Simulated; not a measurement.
# MoYS2, PBE with spin-orbit coupling: a self-consistent calculation at fixed positions

Program: an electronic-structure code (development build), plane waves with its own PAW datasets. The cell is a known structure type with other elements put in, then strained and with its atoms displaced. It was generated, and needn't be a real material.

## Input

Lengths are in Å, energies in eV and positions fractional. Keys for the starting density, mixing and convergence are left out.

```yaml
crystal:
  lattice:
    - [1.901521, 3.311304, 0.07542]
    - [-1.93341, 3.329716, 0.062899]
    - [0.033065, -2.070576, 6.771087]
  atoms:
    - { symbol: Mo, position: [0.054676, 0.98871, 0.039109], spin: 2, spin_axis: [0.00467, -0.29243, 0.95628] }
    - { symbol: "Y", position: [0.460534, 0.469211, 0.470401] }
    - { symbol: S, position: [0.228613, 0.219352, 0.691337] }
    - { symbol: S, position: [0.782487, 0.757311, 0.280663] }
kpoints:
  mp_grid: { grid: [6, 6, 3], shift: [0.0, 0.5, 0.0] }
magnetization:
  noncollinear: true
  spin_orbit: true
scf:
  occupations: { method: gaussian, width: 0.0142 }
hamiltonian:
  pseudopotentials: { kind: paw_fr }
  xc: pbe
basis:
  ecutwfc: 420
```

## Result

- Free energy: -10612.3166 eV per cell, -2653.0791 eV per atom (its zero depends on the PAW datasets)
- Energy extrapolated to zero smearing: -10612.3165 eV per cell
- Valence electrons: 37
- k-points at the start of the run: 108
- Spin: spinor wavefunctions
- Total spin moment of the cell: about (-2.7, 1.0, 1.2) μB

Electrons near each atom are the smooth valence density's integral over a sphere (radii in Å: Mo 1.40, Y 1.40, S 1.32). The spheres may overlap, only waves up to 11 Å⁻¹ are summed, and the values aren't ionic charges. The spin moments are the program's own, under a smooth weight round each atom that overlaps its neighbours', so an atom can show some of a neighbour's spin and they needn't add up to the total.

| Atom | Electrons | Spin moment (x, y, z), μB |
|---|---|---|
| Mo 1 | 12.17 | -1.80, 0.65, 0.84 |
| Y 2 | 9.14 | -0.01, 0.01, 0.01 |
| S 3 | 5.39 | -0.02, 0.01, 0.01 |
| S 4 | 5.58 | -0.05, 0.02, 0.03 |

Long-wave Fourier components of the smooth valence density, as its integral over the cell times exp(-iG·r), in electrons:

| h k l | d, Å | Re | Im |
|---|---|---|---|
| 0 0 1 | 6.813 | -0.03 | -4.90 |
| 0 0 2 | 3.406 | 7.90 | -2.96 |
| 0 1 0 | 3.299 | 3.40 | -0.53 |
| 1 0 0 | 3.278 | 3.29 | -4.35 |
| 1 1 -1 | 3.254 | 2.72 | -1.63 |
| 1 1 0 | 3.196 | 7.34 | 0.02 |
| 0 1 -1 | 3.156 | 7.54 | 2.68 |
| 1 0 -1 | 3.121 | 7.88 | 0.28 |
| 0 1 1 | 2.812 | 15.8 | 1.22 |
| 1 0 1 | 2.810 | 14.5 | -1.76 |
| 1 1 -2 | 2.731 | 15.7 | 1.28 |
| 1 1 1 | 2.631 | 4.42 | -5.71 |
| 0 1 -2 | 2.565 | 2.92 | 4.08 |
| 1 0 -2 | 2.538 | 3.55 | 1.16 |

This state isn't known to be the ground state.
